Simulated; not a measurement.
# GeBaP2O8Au2ZrIn, r2SCAN: a self-consistent calculation at fixed positions

Program: an electronic-structure code (development build), plane waves with its own PAW datasets. The cell is a stack of two films. It was generated, and needn't be a real material.

## Input

Lengths are in Å, energies in eV and positions fractional. Keys for the starting density, mixing and convergence are left out.

```yaml
crystal:
  lattice:
    - [7.069245, 0.072159, -0.134816]
    - [0.215232, 4.702259, -0.060745]
    - [-0.135779, -0.088383, 7.114068]
  atoms:
    - { symbol: Ge, position: [0.734295, 0.625216, 0.315883] }
    - { symbol: Ba, position: [0.226023, 0.607835, 0.323915] }
    - { symbol: P, position: [0.545646, 0.133307, 0.536382] }
    - { symbol: P, position: [0.918064, 0.106174, 0.085194] }
    - { symbol: O, position: [0.686703, 0.93266, 0.454705] }
    - { symbol: O, position: [0.78269, 0.296912, 0.160422] }
    - { symbol: O, position: [0.359026, 0.058199, 0.500625] }
    - { symbol: O, position: [0.10257, 0.163965, 0.110921] }
    - { symbol: O, position: [0.565696, 0.442409, 0.451021] }
    - { symbol: O, position: [0.912913, 0.487443, 0.473533] }
    - { symbol: O, position: [0.903963, 0.775977, 0.164101] }
    - { symbol: O, position: [0.547836, 0.720492, 0.140908] }
    - { symbol: Au, position: [0.145256, 0.187979, 0.77113] }
    - { symbol: Au, position: [0.670946, 0.190991, 0.788245] }
    - { symbol: Zr, position: [0.424948, 0.701189, 0.79807] }
    - { symbol: In, position: [0.918898, 0.693302, 0.775241] }
kpoints:
  mp_grid: { grid: [3, 4, 3], shift: [0.5, 0.0, 0.5] }
magnetization:
  spin_polarized: false
scf:
  occupations: { method: fermi_dirac }
  lower_state_search: "off"
hamiltonian:
  pseudopotentials: { kind: paw }
  xc: r2scan
basis:
  ecutwfc: 500
```

## Result

- Free energy: -52467.0806 eV per cell, -3279.1925 eV per atom (its zero depends on the PAW datasets)
- Energy extrapolated to zero smearing: -52467.0281 eV per cell
- Valence electrons: 145
- k-points at the start of the run: 19
- Spin: not polarised

Electrons near each atom are the smooth valence density's integral over a sphere (radii in Å: Ge 1.40, Ba 1.40, P 1.39, O 0.95, Au 1.40, Zr 1.40, In 1.40). The spheres may overlap, only waves up to 11 Å⁻¹ are summed, and the values aren't ionic charges.

| Atom | Electrons |
|---|---|
| Ge 1 | 15.41 |
| Ba 2 | 7.40 |
| P 3 | 10.39 |
| P 4 | 9.85 |
| O 5 | 6.15 |
| O 6 | 6.15 |
| O 7 | 6.08 |
| O 8 | 6.13 |
| O 9 | 5.98 |
| O 10 | 5.76 |
| O 11 | 5.92 |
| O 12 | 5.67 |
| Au 13 | 17.86 |
| Au 14 | 18.32 |
| Zr 15 | 9.66 |
| In 16 | 11.39 |

Long-wave Fourier components of the smooth valence density, as its integral over the cell times exp(-iG·r), in electrons:

| h k l | d, Å | Re | Im |
|---|---|---|---|
| 0 0 1 | 7.109 | -6.17 | 12.9 |
| 1 0 0 | 7.055 | 1.79 | 23.7 |
| 1 0 -1 | 5.102 | 0.27 | -2.19 |
| 1 0 1 | 4.918 | 24.6 | -3.04 |
| 0 1 0 | 4.699 | -2.49 | -4.60 |
| 1 1 0 | 4.014 | -8.83 | -13.4 |
| 0 1 -1 | 3.964 | -14.3 | -19.2 |
| 0 1 1 | 3.877 | 28.4 | 11.9 |
| 1 -1 0 | 3.815 | 6.43 | -5.47 |
| 1 1 -1 | 3.559 | 21.9 | -5.56 |
| 0 0 2 | 3.554 | -32.3 | 13.2 |
| 2 0 0 | 3.527 | -9.51 | -13.0 |
| 1 1 1 | 3.435 | 4.59 | -2.14 |
| 1 -1 -1 | 3.362 | 6.41 | 20.7 |

This state isn't known to be the ground state.
